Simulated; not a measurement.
# Ba2Ti2O6, r2SCAN +U: a self-consistent calculation at fixed positions

Program: an electronic-structure code (development build), plane waves with its own PAW datasets. The cell matches entry 2100859 of the Crystallography Open Database, at 1.043 times its volume per atom.

## Input

Lengths are in Å, energies in eV and positions fractional. Keys for the starting density, mixing and convergence are left out.

```yaml
crystal:
  lattice:
    - [4.05661465, 4.05661465, 0.0]
    - [0.0, 4.05661465, 4.07507317]
    - [4.05661465, 0.0, 4.07507317]
  atoms:
    - { symbol: Ba, position: [0.0, 0.0, 0.0] }
    - { symbol: Ba, position: [0.5, 0.5, 0.5] }
    - { symbol: Ti, position: [0.255, 0.245, 0.245] }
    - { symbol: Ti, position: [0.755, 0.745, 0.745] }
    - { symbol: O, position: [0.4905, 0.0095, 0.0095] }
    - { symbol: O, position: [0.9905, 0.5095, 0.5095] }
    - { symbol: O, position: [0.4915, 0.5085, 0.0085] }
    - { symbol: O, position: [0.9915, 0.0085, 0.5085] }
    - { symbol: O, position: [0.4915, 0.0085, 0.5085] }
    - { symbol: O, position: [0.9915, 0.5085, 0.0085] }
kpoints:
  mp_grid: { grid: [4, 4, 4], shift: [0.0, 0.0, 0.0] }
magnetization:
  spin_polarized: true
scf:
  occupations: { method: fermi_dirac }
hamiltonian:
  pseudopotentials: { kind: paw }
  xc: r2scan
  hubbard:
    projectors: all-electron-ortho-atomic
    sites: [{ species: Ti, l: d, u: 4.6, j: 0.4 }]
basis:
  ecutwfc: 500
```

## Result

- Free energy: -20360.4393 eV per cell, -2036.0439 eV per atom (its zero depends on the PAW datasets)
- Energy extrapolated to zero smearing: -20360.4393 eV per cell
- Valence electrons: 80
- k-points at the start of the run: 13
- Spin: collinear, with every site's spin moment under 0.01 μB

Electrons near each atom are the smooth valence density's integral over a sphere (radii in Å: Ba 1.40, Ti 1.40, O 0.95). The spheres may overlap, only waves up to 11 Å⁻¹ are summed, and the values aren't ionic charges.

| Atom | Electrons |
|---|---|
| Ba 1 | 7.41 |
| Ba 2 | 7.41 |
| Ti 3 | 11.35 |
| Ti 4 | 11.35 |
| O 5 | 5.74 |
| O 6 | 5.74 |
| O 7 | 5.74 |
| O 8 | 5.74 |
| O 9 | 5.74 |
| O 10 | 5.74 |

Long-wave Fourier components of the smooth valence density, as its integral over the cell times exp(-iG·r), in electrons:

| h k l | d, Å | Re | Im |
|---|---|---|---|
| 0 1 1 | 4.075 | -16.9 | -0.13 |
| 1 0 1 | 4.057 | -16.9 | 0.00 |
| 1 1 0 | 4.057 | -16.9 | 0.00 |
| 1 0 -1 | 2.875 | 11.1 | -1.96 |
| 1 1 2 | 2.875 | 11.1 | 1.96 |
| 1 2 1 | 2.875 | 11.1 | 1.96 |
| 1 -1 0 | 2.875 | 11.1 | -1.96 |
| 0 1 -1 | 2.869 | 11.0 | 0.00 |
| 2 1 1 | 2.869 | 11.0 | 0.00 |
| 0 0 2 | 2.346 | 14.6 | -3.23 |
| 0 2 0 | 2.346 | 14.6 | -3.23 |
| 2 0 0 | 2.346 | 14.6 | 3.23 |
| 2 2 2 | 2.346 | 14.6 | -3.23 |
| 0 2 2 | 2.038 | 30.0 | -2.98 |

This state isn't known to be the ground state.
